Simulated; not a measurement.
# VO2Li, PBE: a self-consistent calculation at fixed positions

Program: an electronic-structure code (development build), plane waves with its own PAW datasets. The cell is a slab in vacuum. It was generated, and needn't be a real material.

## Input

Lengths are in Å, energies in eV and positions fractional. Keys for the starting density, mixing and convergence are left out.

```yaml
crystal:
  lattice:
    - [4.918194, 0.0, 0.0]
    - [-0.952065, 5.175379, 0.0]
    - [0.0, 0.0, 18.22979291]
  atoms:
    - { symbol: V, position: [0.646654, 0.457385, 0.49236868], spin: 2.0 }
    - { symbol: O, position: [0.035568, 0.691052, 0.50640855] }
    - { symbol: O, position: [0.325427, 0.254519, 0.4662697] }
    - { symbol: Li, position: [0.420056, 0.953369, 0.5337303] }
kpoints:
  mp_grid: { grid: [4, 4, 1], shift: [0.5, 0.5, 0.0] }
magnetization:
  spin_polarized: true
scf:
  occupations: { method: fermi_dirac }
hamiltonian:
  pseudopotentials: { kind: paw }
  xc: pbe
efield:
  axis: 3
  dipole_correction: true
basis:
  ecutwfc: 420
```

## Result

- Free energy: -4248.7566 eV per cell, -1062.1891 eV per atom (its zero depends on the PAW datasets)
- Energy extrapolated to zero smearing: -4248.7031 eV per cell
- Valence electrons: 28
- k-points at the start of the run: 8
- Spin: collinear
- Total spin moment of the cell: about 2.0 μB

Electrons near each atom are the smooth valence density's integral over a sphere (radii in Å: V 1.40, O 0.95, Li 1.40). The spheres may overlap, only waves up to 11 Å⁻¹ are summed, and the values aren't ionic charges. The spin moments are the program's own, from other spheres that don't overlap.

| Atom | Electrons | Spin moment, μB |
|---|---|---|
| V 1 | 12.14 | 1.44 |
| O 2 | 5.41 | -0.30 |
| O 3 | 5.52 | -0.20 |
| Li 4 | 2.54 | 0.01 |

Long-wave Fourier components of the smooth valence density, as its integral over the cell times exp(-iG·r), in electrons:

| h k l | d, Å | Re | Im |
|---|---|---|---|
| 0 0 1 | 18.230 | -27.4 | -1.09 |
| 0 0 2 | 9.115 | 25.8 | 2.09 |
| 0 0 3 | 6.077 | -23.4 | -2.89 |
| 0 1 0 | 5.175 | -10.3 | -2.51 |
| 0 1 1 | 4.979 | 8.60 | 3.18 |
| 0 1 -1 | 4.979 | 11.9 | 1.58 |
| 1 0 0 | 4.837 | -5.12 | 0.93 |
| 1 0 1 | 4.675 | 4.55 | -0.34 |
| 1 0 -1 | 4.675 | 5.41 | -1.75 |
| 0 0 4 | 4.557 | 20.5 | 3.44 |
| 0 1 2 | 4.500 | -6.84 | -3.55 |
| 0 1 -2 | 4.500 | -13.1 | -0.44 |
| 1 0 2 | 4.273 | -3.81 | 0.02 |
| 1 0 -2 | 4.273 | -5.37 | 2.71 |

This state isn't known to be the ground state.
